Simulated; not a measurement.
# Hg2InLu, PBE: a self-consistent calculation at fixed positions

Program: an electronic-structure code (development build), plane waves with its own PAW datasets. The cell is a known structure type with other elements put in, then strained and with its atoms displaced. It was generated, and needn't be a real material.

## Input

Lengths are in Å, energies in eV and positions fractional. Keys for the starting density, mixing and convergence are left out.

```yaml
crystal:
  lattice:
    - [0.003492, 3.733521, 3.671488]
    - [3.593585, 0.109572, 3.565408]
    - [3.664616, 3.698471, 0.038542]
  atoms:
    - { symbol: Hg, position: [0.259154, 0.283851, 0.247409] }
    - { symbol: Hg, position: [0.724734, 0.768472, 0.724353] }
    - { symbol: In, position: [0.013617, 0.972077, 0.011254] }
    - { symbol: Lu, position: [0.503144, 0.507225, 0.508279] }
kpoints:
  mp_grid: { grid: [4, 5, 4], shift: [0.5, 0.0, 0.5] }
magnetization:
  spin_polarized: false
scf:
  occupations: { method: fermi_dirac }
  lower_state_search: "off"
hamiltonian:
  pseudopotentials: { kind: paw }
  xc: pbe
basis:
  ecutwfc: 420
```

## Result

- Free energy: -47957.9968 eV per cell, -11989.4992 eV per atom (its zero depends on the PAW datasets)
- Energy extrapolated to zero smearing: -47957.9658 eV per cell
- Valence electrons: 78
- k-points at the start of the run: 40
- Spin: not polarised

Electrons near each atom are the smooth valence density's integral over a sphere (radii in Å: Hg 1.40, In 1.40, Lu 1.40). The spheres may overlap, only waves up to 11 Å⁻¹ are summed, and the values aren't ionic charges.

| Atom | Electrons |
|---|---|
| Hg 1 | 18.68 |
| Hg 2 | 18.67 |
| In 3 | 11.42 |
| Lu 4 | 22.75 |

Long-wave Fourier components of the smooth valence density, as its integral over the cell times exp(-iG·r), in electrons:

| h k l | d, Å | Re | Im |
|---|---|---|---|
| 1 1 1 | 4.247 | -3.29 | 2.37 |
| 1 0 0 | 4.243 | -13.9 | -0.59 |
| 0 0 1 | 4.188 | -12.7 | 0.18 |
| 0 1 0 | 4.080 | -11.9 | 2.77 |
| 1 0 1 | 3.658 | -0.51 | -6.68 |
| 0 1 1 | 3.626 | -0.93 | 1.21 |
| 1 1 0 | 3.596 | -0.61 | 2.75 |
| 2 1 1 | 2.618 | 42.8 | -2.05 |
| 1 1 2 | 2.603 | 42.7 | -1.64 |
| 1 0 -1 | 2.579 | 43.6 | -0.42 |
| 1 -1 0 | 2.549 | 42.4 | 3.29 |
| 1 2 1 | 2.529 | 41.3 | -5.08 |
| 0 1 -1 | 2.515 | 41.7 | -3.63 |
| 2 1 2 | 2.235 | -15.4 | 1.04 |

This state isn't known to be the ground state.
